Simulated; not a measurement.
# Hg2Zn4Sn, PBE: a self-consistent calculation at fixed positions

Program: an electronic-structure code (development build), plane waves with its own PAW datasets. The cell is a known structure type with other elements put in, at an estimated volume. It was generated, and needn't be a real material.

## Input

Lengths are in Å, energies in eV and positions fractional. Keys for the starting density, mixing and convergence are left out.

```yaml
crystal:
  lattice:
    - [0.0, 5.251619, 0.0]
    - [5.251619, 0.0, 0.0]
    - [2.625809, 2.625809, -5.252982]
  atoms:
    - { symbol: Hg, position: [0.5, 0.5, 0.0] }
    - { symbol: Hg, position: [0.25, 0.75, 0.5] }
    - { symbol: Zn, position: [0.876, 0.3123, 0.7792] }
    - { symbol: Zn, position: [0.6877, 0.6552, 0.2208] }
    - { symbol: Zn, position: [0.3448, 0.9085, 0.7792] }
    - { symbol: Zn, position: [0.0915, 0.124, 0.2208] }
    - { symbol: Sn, position: [0.75, 0.25, 0.5] }
kpoints:
  mp_grid: { grid: [4, 4, 4], shift: [0.0, 0.0, 0.5] }
magnetization:
  spin_polarized: false
scf:
  occupations: { method: fermi_dirac, width: 0.0478 }
  lower_state_search: "off"
hamiltonian:
  pseudopotentials: { kind: paw }
  xc: pbe
basis:
  ecutwfc: 420
```

## Result

- Free energy: -46921.5890 eV per cell, -6703.0841 eV per atom (its zero depends on the PAW datasets)
- Energy extrapolated to zero smearing: -46921.5814 eV per cell
- Valence electrons: 102
- k-points at the start of the run: 12
- Spin: not polarised

Electrons near each atom are the smooth valence density's integral over a sphere (radii in Å: Hg 1.40, Zn 1.40, Sn 1.40). The spheres may overlap, only waves up to 11 Å⁻¹ are summed, and the values aren't ionic charges.

| Atom | Electrons |
|---|---|
| Hg 1 | 18.92 |
| Hg 2 | 18.79 |
| Zn 3 | 11.54 |
| Zn 4 | 11.54 |
| Zn 5 | 11.54 |
| Zn 6 | 11.54 |
| Sn 7 | 12.83 |

Long-wave Fourier components of the smooth valence density, as its integral over the cell times exp(-iG·r), in electrons:

| h k l | d, Å | Re | Im |
|---|---|---|---|
| 0 0 1 | 5.253 | -3.79 | 0.00 |
| 0 1 0 | 4.697 | -10.1 | 2.72 |
| 0 1 1 | 4.697 | -10.1 | -2.72 |
| 1 0 0 | 4.697 | -10.1 | -2.72 |
| 1 0 1 | 4.697 | -10.1 | 2.72 |
| 1 1 1 | 3.713 | -8.56 | 0.00 |
| 1 -1 0 | 3.713 | -8.56 | 0.00 |
| 1 1 0 | 3.032 | 33.5 | -31.6 |
| 1 1 2 | 3.032 | 33.5 | 31.6 |
| 1 -1 1 | 3.032 | 33.5 | -31.6 |
| 1 -1 -1 | 3.032 | 33.5 | 31.6 |
| 0 1 2 | 2.914 | -15.3 | 7.11 |
| 0 1 -1 | 2.914 | -15.3 | -7.11 |
| 1 0 2 | 2.914 | -15.3 | -7.11 |

This state isn't known to be the ground state.
